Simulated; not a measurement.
# Pd4AsBi7, PBE: a self-consistent calculation at fixed positions

Program: an electronic-structure code (development build), plane waves with its own PAW datasets. The cell is a crystal's, with a point defect. It was generated, and needn't be a real material.

## Input

Lengths are in Å, energies in eV and positions fractional. Keys for the starting density, mixing and convergence are left out.

```yaml
crystal:
  lattice:
    - [6.512073, 0.008994, 0.059101]
    - [0.008994, 6.54289, 0.050185]
    - [0.059101, 0.050185, 6.492451]
  atoms:
    - { symbol: Pd, position: [0.960183, 0.998346, 0.991934] }
    - { symbol: Pd, position: [0.521153, 0.989346, 0.517707] }
    - { symbol: Pd, position: [0.529027, 0.498684, 0.960033] }
    - { symbol: Pd, position: [0.08373, 0.504677, 0.495253] }
    - { symbol: As, position: [0.420779, 0.382946, 0.357737] }
    - { symbol: Bi, position: [0.146951, 0.683421, 0.837535] }
    - { symbol: Bi, position: [0.84557, 0.125911, 0.637405] }
    - { symbol: Bi, position: [0.59739, 0.848599, 0.107092] }
    - { symbol: Bi, position: [0.644805, 0.643544, 0.622746] }
    - { symbol: Bi, position: [0.850585, 0.357944, 0.095956] }
    - { symbol: Bi, position: [0.132874, 0.875567, 0.393344] }
    - { symbol: Bi, position: [0.341687, 0.142521, 0.856906] }
kpoints:
  mp_grid: { grid: [3, 3, 3], shift: [0.0, 0.5, 0.0] }
magnetization:
  spin_polarized: false
scf:
  occupations: { method: fermi_dirac }
  lower_state_search: "off"
hamiltonian:
  pseudopotentials: { kind: paw }
  xc: pbe
basis:
  ecutwfc: 420
```

## Result

- Free energy: -119521.6218 eV per cell, -9960.1351 eV per atom (its zero depends on the PAW datasets)
- Energy extrapolated to zero smearing: -119521.5169 eV per cell
- Valence electrons: 192
- k-points at the start of the run: 14
- Spin: not polarised

Electrons near each atom are the smooth valence density's integral over a sphere (radii in Å: Pd 1.40, As 1.40, Bi 1.40). The spheres may overlap, only waves up to 11 Å⁻¹ are summed, and the values aren't ionic charges.

| Atom | Electrons |
|---|---|
| Pd 1 | 17.66 |
| Pd 2 | 17.65 |
| Pd 3 | 17.74 |
| Pd 4 | 17.46 |
| As 5 | 13.93 |
| Bi 6 | 12.97 |
| Bi 7 | 13.05 |
| Bi 8 | 12.98 |
| Bi 9 | 13.02 |
| Bi 10 | 12.96 |
| Bi 11 | 12.96 |
| Bi 12 | 12.93 |

Long-wave Fourier components of the smooth valence density, as its integral over the cell times exp(-iG·r), in electrons:

| h k l | d, Å | Re | Im |
|---|---|---|---|
| 0 1 0 | 6.542 | 2.25 | 4.59 |
| 1 0 0 | 6.511 | -8.42 | 2.38 |
| 0 0 1 | 6.491 | -1.27 | 12.0 |
| 0 1 1 | 4.644 | -1.60 | 0.53 |
| 1 0 1 | 4.639 | 1.62 | 13.5 |
| 1 1 0 | 4.621 | 11.7 | 6.61 |
| 1 -1 0 | 4.609 | 3.43 | 5.06 |
| 0 1 -1 | 4.573 | 4.19 | -7.59 |
| 1 0 -1 | 4.556 | 2.11 | 9.70 |
| 1 1 1 | 3.807 | 27.8 | -13.8 |
| 1 -1 1 | 3.762 | 27.6 | -5.19 |
| 1 -1 -1 | 3.755 | 27.6 | -4.60 |
| 1 1 -1 | 3.723 | 27.5 | -14.1 |
| 0 2 0 | 3.271 | 36.4 | 5.27 |

This state isn't known to be the ground state.
